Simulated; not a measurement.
# PC3H12N, a composed functional: a self-consistent calculation at fixed positions

Program: an electronic-structure code (development build), plane waves with its own PAW datasets. The system is an isolated atom, molecule or cluster in a periodic box.

## Input

Lengths are in Å, energies in eV and positions fractional. Keys for the starting density, mixing and convergence are left out.

```yaml
crystal:
  lattice:
    - [13.495198, 0.0, 0.0]
    - [0.0, 13.495198, 0.0]
    - [0.0, 0.0, 13.495198]
  atoms:
    - { symbol: P, position: [0.5, 0.5, 0.5] }
    - { symbol: C, position: [0.62221782, 0.5, 0.5] }
    - { symbol: H, position: [0.648871745, 0.5, 0.576244841] }
    - { symbol: H, position: [0.648871745, 0.433970031, 0.461877579] }
    - { symbol: H, position: [0.648871745, 0.566029969, 0.461877579] }
    - { symbol: C, position: [0.5, 0.62221782, 0.5] }
    - { symbol: H, position: [0.5, 0.648871745, 0.576244841] }
    - { symbol: H, position: [0.566029969, 0.648871745, 0.461877579] }
    - { symbol: H, position: [0.433970031, 0.648871745, 0.461877579] }
    - { symbol: C, position: [0.37778218, 0.5, 0.5] }
    - { symbol: H, position: [0.351128255, 0.5, 0.576244841] }
    - { symbol: H, position: [0.351128255, 0.566029969, 0.461877579] }
    - { symbol: H, position: [0.351128255, 0.433970031, 0.461877579] }
    - { symbol: "N", position: [0.5, 0.379113958, 0.5] }
    - { symbol: H, position: [0.5, 0.351904279, 0.570514813] }
    - { symbol: H, position: [0.438932381, 0.351904279, 0.464742594] }
    - { symbol: H, position: [0.561067619, 0.351904279, 0.464742594] }
kpoints:
  mp_grid: { grid: [1, 1, 1], shift: [0.0, 0.0, 0.0] }
magnetization:
  spin_polarized: false
scf:
  occupations: { method: fermi_dirac }
  lower_state_search: "off"
hamiltonian:
  pseudopotentials: { kind: paw }
  xc: { exchange: { rpbe: 0.38, pbe: 0.62 }, correlation: pbesol }
basis:
  ecutwfc: 420
```

## Result

- Free energy: -2089.5824 eV per cell, -122.9166 eV per atom (its zero depends on the PAW datasets)
- Energy extrapolated to zero smearing: -2089.5764 eV per cell
- Valence electrons: 34
- k-points at the start of the run: 1
- Spin: not polarised

Electrons near each atom are the smooth valence density's integral over a sphere (radii in Å: P 1.39, C 1.06, H 0.66, N 1.02). The spheres may overlap, only waves up to 11 Å⁻¹ are summed, and the values aren't ionic charges.

| Atom | Electrons |
|---|---|
| P 1 | 7.71 |
| C 2 | 4.78 |
| H 3 | 0.88 |
| H 4 | 0.90 |
| H 5 | 0.89 |
| C 6 | 4.80 |
| H 7 | 0.88 |
| H 8 | 0.90 |
| H 9 | 0.90 |
| C 10 | 4.78 |
| H 11 | 0.88 |
| H 12 | 0.89 |
| H 13 | 0.90 |
| N 14 | 5.77 |
| H 15 | 0.96 |
| H 16 | 0.96 |
| H 17 | 0.96 |

Long-wave Fourier components of the smooth valence density, as the integral over the cell of the density times exp(-iG·r), in electrons:

| h k l | d, Å | Re | Im |
|---|---|---|---|
| 0 0 1 | 13.495 | -32.4 | -0.07 |
| 0 1 0 | 13.495 | -28.0 | -0.32 |
| 1 0 0 | 13.495 | -28.1 | 0.00 |
| 0 1 1 | 9.543 | 26.7 | 0.37 |
| 0 1 -1 | 9.543 | 26.8 | 0.37 |
| 1 0 1 | 9.543 | 26.9 | 0.02 |
| 1 0 -1 | 9.543 | 26.9 | -0.02 |
| 1 1 0 | 9.543 | 22.7 | 0.34 |
| 1 -1 0 | 9.543 | 22.7 | -0.34 |
| 1 1 1 | 7.792 | -21.7 | -0.39 |
| 1 1 -1 | 7.792 | -21.7 | -0.39 |
| 1 -1 1 | 7.792 | -21.7 | 0.39 |
| 1 -1 -1 | 7.792 | -21.7 | 0.39 |
| 0 0 2 | 6.748 | 28.3 | 0.35 |

This state isn't known to be the ground state.
